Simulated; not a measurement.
# S8Lu3Cd2, a composed functional: a self-consistent calculation at fixed positions

Program: an electronic-structure code (development build), plane waves with its own PAW datasets. The cell is a crystal's, with a point defect. It was generated, and needn't be a real material.

## Input

Lengths are in Å, energies in eV and positions fractional. Keys for the starting density, mixing and convergence are left out.

```yaml
crystal:
  lattice:
    - [0.018441, 5.354492, 5.460997]
    - [5.387273, -0.012197, 5.491635]
    - [5.385299, 5.383155, -0.010223]
  atoms:
    - { symbol: S, position: [0.383015, 0.369538, 0.386576] }
    - { symbol: S, position: [0.401505, 0.87291, 0.857231] }
    - { symbol: S, position: [0.370895, 0.384713, 0.86808] }
    - { symbol: S, position: [0.878327, 0.389869, 0.855256] }
    - { symbol: S, position: [0.871876, 0.388338, 0.362505] }
    - { symbol: S, position: [0.876397, 0.851987, 0.894828] }
    - { symbol: S, position: [0.375071, 0.884041, 0.369765] }
    - { symbol: S, position: [0.865109, 0.897961, 0.387731] }
    - { symbol: Lu, position: [0.130264, 0.618583, 0.631357] }
    - { symbol: Lu, position: [0.632096, 0.622886, 0.138796] }
    - { symbol: Lu, position: [0.624133, 0.115691, 0.622438] }
    - { symbol: Cd, position: [0.018651, 0.996674, 0.995012] }
    - { symbol: Cd, position: [0.255409, 0.235874, 0.250686] }
kpoints:
  mp_grid: { grid: [3, 3, 3], shift: [0.5, 0.0, 0.5] }
magnetization:
  spin_polarized: false
scf:
  occupations: { method: cold, width: 0.0464 }
  lower_state_search: "off"
hamiltonian:
  pseudopotentials: { kind: paw }
  xc: { exchange: r2scan, correlation: pbe }
total_charge: 2
basis:
  ecutwfc: 500
```

## Result

- Free energy: -68035.6946 eV per cell, -5233.5150 eV per atom (its zero depends on the PAW datasets)
- Energy extrapolated to zero smearing: -68035.6929 eV per cell
- Valence electrons: 161
- k-points at the start of the run: 14
- Spin: not polarised

Electrons near each atom are the smooth valence density's integral over a sphere (radii in Å: S 1.32, Lu 1.40, Cd 1.40). The spheres may overlap, only waves up to 11 Å⁻¹ are summed, and the values aren't ionic charges.

| Atom | Electrons |
|---|---|
| S 1 | 5.41 |
| S 2 | 5.24 |
| S 3 | 5.22 |
| S 4 | 5.15 |
| S 5 | 5.24 |
| S 6 | 5.39 |
| S 7 | 5.32 |
| S 8 | 5.27 |
| Lu 9 | 22.79 |
| Lu 10 | 22.82 |
| Lu 11 | 22.88 |
| Cd 12 | 18.79 |
| Cd 13 | 18.98 |

Long-wave Fourier components of the smooth valence density, as its integral over the cell times exp(-iG·r), in electrons:

| h k l | d, Å | Re | Im |
|---|---|---|---|
| 0 1 0 | 6.264 | 3.12 | -1.04 |
| 0 0 1 | 6.262 | 0.22 | -1.82 |
| 1 1 1 | 6.246 | -32.4 | -30.3 |
| 1 0 0 | 6.218 | 0.63 | -3.15 |
| 1 1 0 | 5.481 | -4.16 | 19.1 |
| 0 1 1 | 5.377 | -1.56 | 21.1 |
| 1 0 1 | 5.375 | 5.87 | 20.5 |
| 0 1 -1 | 3.852 | 11.3 | 2.26 |
| 1 2 1 | 3.846 | 49.6 | -4.56 |
| 1 0 -1 | 3.831 | 11.3 | -3.27 |
| 2 1 1 | 3.823 | 49.3 | -1.96 |
| 1 1 2 | 3.807 | 50.0 | 7.41 |
| 1 -1 0 | 3.796 | 11.1 | -2.67 |
| 1 2 0 | 3.303 | 24.2 | 26.1 |

This state isn't known to be the ground state.
